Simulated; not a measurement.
# Ba3Cd2As4, PBE with spin-orbit coupling: a self-consistent calculation at fixed positions

Program: an electronic-structure code (development build), plane waves with its own PAW datasets. The cell is strained, with displaced atoms. It was generated, and needn't be a real material.

## Input

Lengths are in Å, energies in eV and positions fractional. Keys for the starting density, mixing and convergence are left out.

```yaml
crystal:
  lattice:
    - [-0.059877, 4.557677, -0.03509]
    - [8.623821, -2.389876, 0.068725]
    - [2.748482, 0.015425, -6.662011]
  atoms:
    - { symbol: Ba, position: [0.148479, 0.293099, 0.413978] }
    - { symbol: Ba, position: [0.859139, 0.722425, 0.588366] }
    - { symbol: Ba, position: [0.00713, 0.002921, 0.000572] }
    - { symbol: Cd, position: [0.326326, 0.667824, 0.958028] }
    - { symbol: Cd, position: [0.670398, 0.328096, 0.023685] }
    - { symbol: As, position: [0.190719, 0.413723, 0.807527] }
    - { symbol: As, position: [0.801014, 0.592169, 0.193475] }
    - { symbol: As, position: [0.495852, 0.982218, 0.682478] }
    - { symbol: As, position: [0.530023, 0.01047, 0.33526] }
kpoints:
  mp_grid: { grid: [4, 3, 3], shift: [0.0, 0.5, 0.5] }
magnetization:
  noncollinear: true
  spin_orbit: true
scf:
  occupations: { method: fermi_dirac, width: 0.0143 }
hamiltonian:
  pseudopotentials: { kind: paw_fr }
  xc: pbe
basis:
  ecutwfc: 420
```

## Result

- Free energy: -53809.8421 eV per cell, -5978.8713 eV per atom (its zero depends on the PAW datasets)
- Energy extrapolated to zero smearing: -53809.8421 eV per cell
- Valence electrons: 130
- k-points at the start of the run: 19
- Spin: spinor wavefunctions, with every site's spin moment under 0.01 μB

Electrons near each atom are the smooth valence density's integral over a sphere (radii in Å: Ba 1.40, Cd 1.40, As 1.40). The spheres may overlap, only waves up to 11 Å⁻¹ are summed, and the values aren't ionic charges.

| Atom | Electrons |
|---|---|
| Ba 1 | 7.37 |
| Ba 2 | 7.38 |
| Ba 3 | 7.41 |
| Cd 4 | 18.81 |
| Cd 5 | 18.77 |
| As 6 | 14.09 |
| As 7 | 14.03 |
| As 8 | 14.13 |
| As 9 | 14.10 |

Long-wave Fourier components of the smooth valence density, as its integral over the cell times exp(-iG·r), in electrons:

| h k l | d, Å | Re | Im |
|---|---|---|---|
| 0 1 0 | 7.961 | -9.26 | 0.91 |
| 0 0 1 | 6.678 | 27.2 | 2.77 |
| 0 1 1 | 6.447 | -30.0 | -1.18 |
| 1 -1 0 | 4.415 | -23.9 | 2.87 |
| 0 1 -1 | 4.371 | -24.8 | -0.45 |
| 1 0 0 | 4.346 | -18.4 | 1.63 |
| 0 2 1 | 4.180 | -26.4 | -1.49 |
| 0 2 0 | 3.981 | 12.6 | 0.97 |
| 1 0 1 | 3.855 | 23.1 | -1.76 |
| 1 -1 -1 | 3.845 | 17.8 | 0.84 |
| 0 1 2 | 3.599 | -1.13 | -3.12 |
| 1 -1 1 | 3.540 | -25.9 | -3.79 |
| 1 -2 0 | 3.509 | -11.4 | 0.76 |
| 1 -2 -1 | 3.463 | 29.1 | -3.92 |

This state isn't known to be the ground state.
